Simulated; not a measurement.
# Te2Cu3O6Br2, PBE: a self-consistent calculation at fixed positions

Program: an electronic-structure code (development build), plane waves with its own PAW datasets. The cell is a slab in vacuum. It was generated, and needn't be a real material.

## Input

Lengths are in Å, energies in eV and positions fractional. Keys for the starting density, mixing and convergence are left out.

```yaml
crystal:
  lattice:
    - [5.7543, 0.0, 0.0]
    - [2.13506, 5.338759, 0.0]
    - [0.0, 0.0, 17.437768]
  atoms:
    - { symbol: Te, position: [0.877467, 0.836004, 0.355689] }
    - { symbol: Te, position: [0.397491, 0.380906, 0.117866] }
    - { symbol: Cu, position: [0.25601, 0.262286, 0.29212] }
    - { symbol: Cu, position: [0.029452, 0.98618, 0.168597] }
    - { symbol: O, position: [0.551109, 0.947676, 0.293354] }
    - { symbol: O, position: [0.284624, 0.698114, 0.17523] }
    - { symbol: O, position: [0.711267, 0.329655, 0.168802] }
    - { symbol: O, position: [0.951635, 0.585364, 0.283431] }
    - { symbol: Cu, position: [0.623766, 0.640259, 0.219099] }
    - { symbol: O, position: [0.220587, 0.218307, 0.181491] }
    - { symbol: O, position: [0.056462, 0.992859, 0.287696] }
    - { symbol: Br, position: [0.441443, 0.40696, 0.393341] }
    - { symbol: Br, position: [0.838356, 0.812538, 0.07024] }
kpoints:
  mp_grid: { grid: [4, 4, 1], shift: [0.5, 0.0, 0.0] }
magnetization:
  spin_polarized: false
scf:
  occupations: { method: fermi_dirac }
  lower_state_search: "off"
hamiltonian:
  pseudopotentials: { kind: paw }
  xc: pbe
basis:
  ecutwfc: 420
```

## Result

- Free energy: -42799.1045 eV per cell, -3292.2388 eV per atom (its zero depends on the PAW datasets)
- Energy extrapolated to zero smearing: -42799.0204 eV per cell
- Valence electrons: 139
- k-points at the start of the run: 8
- Spin: not polarised

Electrons near each atom are the smooth valence density's integral over a sphere (radii in Å: Te 1.40, Cu 1.40, O 0.95, Br 1.40). The spheres may overlap, only waves up to 11 Å⁻¹ are summed, and the values aren't ionic charges.

| Atom | Electrons |
|---|---|
| Te 1 | 14.41 |
| Te 2 | 14.38 |
| Cu 3 | 18.76 |
| Cu 4 | 19.02 |
| O 5 | 5.59 |
| O 6 | 5.73 |
| O 7 | 5.68 |
| O 8 | 5.73 |
| Cu 9 | 18.70 |
| O 10 | 5.67 |
| O 11 | 5.60 |
| Br 12 | 6.05 |
| Br 13 | 6.04 |

Long-wave Fourier components of the smooth valence density, as its integral over the cell times exp(-iG·r), in electrons:

| h k l | d, Å | Re | Im |
|---|---|---|---|
| 0 0 1 | 17.438 | 14.5 | -116 |
| 0 0 2 | 8.719 | -64.7 | -18.3 |
| 0 0 3 | 5.813 | -12.1 | 16.3 |
| 1 0 0 | 5.343 | 4.49 | -8.40 |
| 0 1 0 | 5.339 | 2.37 | 1.70 |
| 1 0 1 | 5.109 | -10.8 | -7.02 |
| 1 0 -1 | 5.109 | 6.17 | 1.69 |
| 0 1 1 | 5.105 | -1.34 | -4.82 |
| 0 1 -1 | 5.105 | -3.41 | 0.76 |
| 1 1 0 | 4.763 | -1.97 | 12.5 |
| 1 1 1 | 4.595 | 17.5 | 0.04 |
| 1 1 -1 | 4.595 | 12.1 | -7.21 |
| 1 0 2 | 4.556 | -8.08 | 12.0 |
| 1 0 -2 | 4.556 | 1.27 | 2.30 |

This state isn't known to be the ground state.
